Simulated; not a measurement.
# SmRh3B2, r2SCAN: a self-consistent calculation at fixed positions

Program: an electronic-structure code (development build), plane waves with its own PAW datasets. The cell is a slab in vacuum. It was generated, and needn't be a real material.

## Input

Lengths are in Å, energies in eV and positions fractional. Keys for the starting density, mixing and convergence are left out.

```yaml
crystal:
  lattice:
    - [3.093834, 0.0, 0.0]
    - [-0.035481, -5.343758, 0.0]
    - [0.0, 0.0, 20.09072193]
  atoms:
    - { symbol: Sm, position: [0.995996, 0.911626, 0.42604153] }
    - { symbol: Rh, position: [0.490549, 0.653244, 0.53959121] }
    - { symbol: Rh, position: [0.480968, 0.155218, 0.5395693] }
    - { symbol: Rh, position: [0.509003, 0.417641, 0.42308087] }
    - { symbol: B, position: [0.974873, 0.402844, 0.49902885] }
    - { symbol: B, position: [0.979165, 0.906158, 0.57691914] }
kpoints:
  mp_grid: { grid: [6, 4, 1], shift: [0.0, 0.0, 0.0] }
magnetization:
  spin_polarized: false
scf:
  occupations: { method: fermi_dirac }
hamiltonian:
  pseudopotentials: { kind: paw }
  xc: r2scan
efield:
  axis: 3
  dipole_correction: true
basis:
  ecutwfc: 500
```

## Result

- Free energy: -27811.6743 eV per cell, -4635.2790 eV per atom (its zero depends on the PAW datasets)
- Energy extrapolated to zero smearing: -27811.5461 eV per cell
- Valence electrons: 73
- k-points at the start of the run: 14
- Spin: not polarised

Electrons near each atom are the smooth valence density's integral over a sphere (radii in Å: Sm 1.40, Rh 1.40, B 1.15). The spheres may overlap, only waves up to 11 Å⁻¹ are summed, and the values aren't ionic charges.

| Atom | Electrons |
|---|---|
| Sm 1 | 13.80 |
| Rh 2 | 16.58 |
| Rh 3 | 16.59 |
| Rh 4 | 16.39 |
| B 5 | 3.05 |
| B 6 | 2.67 |

Long-wave Fourier components of the smooth valence density, as its integral over the cell times exp(-iG·r), in electrons:

| h k l | d, Å | Re | Im |
|---|---|---|---|
| 0 0 1 | 20.091 | -67.1 | -5.20 |
| 0 0 2 | 10.045 | 51.1 | 7.54 |
| 0 0 3 | 6.697 | -29.8 | -5.52 |
| 0 1 0 | 5.344 | -2.12 | -0.72 |
| 0 1 1 | 5.164 | 1.02 | 2.71 |
| 0 1 -1 | 5.164 | 2.94 | -1.25 |
| 0 0 4 | 5.023 | 8.56 | -0.55 |
| 0 1 2 | 4.718 | 0.01 | -4.03 |
| 0 1 -2 | 4.718 | -3.17 | 2.56 |
| 0 1 3 | 4.177 | -0.66 | 4.30 |
| 0 1 -3 | 4.177 | 2.76 | -2.87 |
| 0 0 5 | 4.018 | 8.24 | 8.93 |
| 0 1 4 | 3.660 | 0.84 | -3.55 |
| 0 1 -4 | 3.660 | -1.86 | 2.22 |

This state isn't known to be the ground state.
